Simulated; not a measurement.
# CsO2Mn3, PBE0: a self-consistent calculation at fixed positions

Program: an electronic-structure code (development build), plane waves with its own PAW datasets. The cell is a known structure type with other elements put in, at an estimated volume. It was generated, and needn't be a real material.

## Input

Lengths are in Å, energies in eV and positions fractional. Keys for the starting density, mixing and convergence are left out.

```yaml
crystal:
  lattice:
    - [2.66975704, 4.62415178, 0.0]
    - [-2.66975704, 4.62415178, 0.0]
    - [0.0, 0.0, 5.53478791]
  atoms:
    - { symbol: Cs, position: [0.0, 0.0, 0.5] }
    - { symbol: O, position: [0.3333, 0.3334, 0.19] }
    - { symbol: O, position: [0.6667, 0.6666, 0.81] }
    - { symbol: Mn, position: [0.5, 0.0, 0.0], spin: 4.5 }
    - { symbol: Mn, position: [0.5, 0.5, 0.0], spin: -4.5 }
    - { symbol: Mn, position: [0.0, 0.5, 0.0], spin: 4.5 }
kpoints:
  mp_grid: { grid: [2, 2, 2], shift: [0, 0, 0] }
magnetization:
  spin_polarized: true
scf:
  occupations: { method: cold, width: 0.014 }
hamiltonian:
  pseudopotentials: { kind: paw }
  xc: pbe0
basis:
  ecutwfc: 420
```

## Result

The hybrid ran on the mesh above. Its free energy and density were then corrected to a 4×4×3 mesh, by adding the change that a PBE run showed between the two meshes.

- Free energy: -18504.0339 eV per cell, -3084.0056 eV per atom (its zero depends on the PAW datasets)
- Valence electrons: 66
- k-points at the start of the run: 8
- Spin: collinear
- Total spin moment of the cell: about 4.5 μB

Electrons near each atom are the smooth valence density's integral over a sphere (radii in Å: Cs 1.40, O 0.95, Mn 1.40). The spheres may overlap, only waves up to 11 Å⁻¹ are summed, and the values aren't ionic charges. The spin moments are the program's own, from other spheres that don't overlap.

| Atom | Electrons | Spin moment, μB |
|---|---|---|
| Cs 1 | 6.69 | -0.01 |
| O 2 | 5.82 | 0.01 |
| O 3 | 5.82 | 0.01 |
| Mn 4 | 14.81 | 3.36 |
| Mn 5 | 14.82 | -3.32 |
| Mn 6 | 14.81 | 3.36 |

Long-wave Fourier components of the smooth valence density, as its integral over the cell times exp(-iG·r), in electrons:

| h k l | d, Å | Re | Im |
|---|---|---|---|
| 0 0 1 | 5.535 | 37.4 | 0.00 |
| 0 1 0 | 4.624 | -12.5 | 0.00 |
| 1 0 0 | 4.624 | -12.4 | 0.00 |
| 1 1 0 | 4.624 | -12.4 | 0.00 |
| 0 1 1 | 3.549 | -24.9 | 0.00 |
| 0 1 -1 | 3.549 | -9.08 | 0.00 |
| 1 0 1 | 3.549 | -24.9 | 0.00 |
| 1 0 -1 | 3.549 | -9.07 | 0.00 |
| 1 1 1 | 3.549 | -9.10 | 0.00 |
| 1 1 -1 | 3.549 | -24.9 | 0.00 |
| 0 0 2 | 2.767 | 25.8 | 0.00 |
| 1 -1 0 | 2.670 | 1.12 | 0.00 |
| 1 2 0 | 2.670 | 1.06 | 0.00 |
| 2 1 0 | 2.670 | 1.06 | 0.00 |

This state isn't known to be the ground state.
